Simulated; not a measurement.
# H7Ru2Mg4, a composed functional: a self-consistent calculation at fixed positions

Program: an electronic-structure code (development build), plane waves with its own PAW datasets. The cell is a crystal's, with a point defect. It was generated, and needn't be a real material.

## Input

Lengths are in Å, energies in eV and positions fractional. Keys for the starting density, mixing and convergence are left out.

```yaml
crystal:
  lattice:
    - [3.43736, 4.103783, -0.006968]
    - [3.673502, -4.300455, 0.12679]
    - [-0.082505, 0.076707, -4.927385]
  atoms:
    - { symbol: H, position: [0.271558, 0.718683, 0.504193] }
    - { symbol: H, position: [0.720938, 0.279725, 0.023307] }
    - { symbol: H, position: [0.724573, 0.283649, 0.48605] }
    - { symbol: H, position: [0.272329, 0.720781, 0.985355] }
    - { symbol: Ru, position: [0.137116, 0.858278, 0.745435] }
    - { symbol: Ru, position: [0.871816, 0.141569, 0.249499] }
    - { symbol: H, position: [0.874806, 0.65535, 0.750545] }
    - { symbol: H, position: [0.645036, 0.881619, 0.247347] }
    - { symbol: H, position: [0.353552, 0.126949, 0.743688] }
    - { symbol: Mg, position: [0.646372, 0.934752, 0.745294] }
    - { symbol: Mg, position: [0.355292, 0.077419, 0.24721] }
    - { symbol: Mg, position: [0.932178, 0.64613, 0.251276] }
    - { symbol: Mg, position: [0.067091, 0.343084, 0.750059] }
kpoints:
  mp_grid: { grid: [4, 3, 4], shift: [0.0, 0.0, 0.0] }
magnetization:
  spin_polarized: false
scf:
  occupations: { method: fermi_dirac }
  lower_state_search: "off"
hamiltonian:
  pseudopotentials: { kind: paw }
  xc: { exchange: { rpw86: 0.15, slater: 0.85 }, correlation: pbe }
total_charge: 1
basis:
  ecutwfc: 420
```

## Result

- Free energy: -19182.4793 eV per cell, -1475.5753 eV per atom (its zero depends on the PAW datasets)
- Energy extrapolated to zero smearing: -19182.4214 eV per cell
- Valence electrons: 78
- k-points at the start of the run: 26
- Spin: not polarised

Electrons near each atom are the smooth valence density's integral over a sphere (radii in Å: H 0.66, Ru 1.40, Mg 1.40). The spheres may overlap, only waves up to 11 Å⁻¹ are summed, and the values aren't ionic charges.

| Atom | Electrons |
|---|---|
| H 1 | 0.65 |
| H 2 | 0.64 |
| H 3 | 0.65 |
| H 4 | 0.63 |
| Ru 5 | 15.47 |
| Ru 6 | 15.31 |
| H 7 | 0.66 |
| H 8 | 0.62 |
| H 9 | 0.63 |
| Mg 10 | 9.04 |
| Mg 11 | 9.01 |
| Mg 12 | 8.93 |
| Mg 13 | 8.97 |

Long-wave Fourier components of the smooth valence density, as its integral over the cell times exp(-iG·r), in electrons:

| h k l | d, Å | Re | Im |
|---|---|---|---|
| 0 1 0 | 5.573 | 23.1 | -0.22 |
| 1 0 0 | 5.279 | 22.4 | 0.21 |
| 0 0 1 | 4.924 | -0.54 | 0.81 |
| 1 -1 0 | 4.196 | -13.0 | -0.77 |
| 0 1 -1 | 3.776 | 11.6 | -0.67 |
| 1 0 -1 | 3.610 | -11.8 | -0.22 |
| 0 1 1 | 3.610 | -11.6 | -0.25 |
| 1 0 1 | 3.591 | 11.4 | 0.18 |
| 1 1 0 | 3.550 | -3.70 | -0.23 |
| 1 -1 1 | 3.242 | -6.39 | -0.25 |
| 1 -1 -1 | 3.147 | 6.81 | 0.39 |
| 1 1 -1 | 2.925 | -0.01 | 0.07 |
| 1 1 1 | 2.836 | -0.23 | -0.43 |
| 0 2 0 | 2.787 | -1.99 | -1.62 |

This state isn't known to be the ground state.
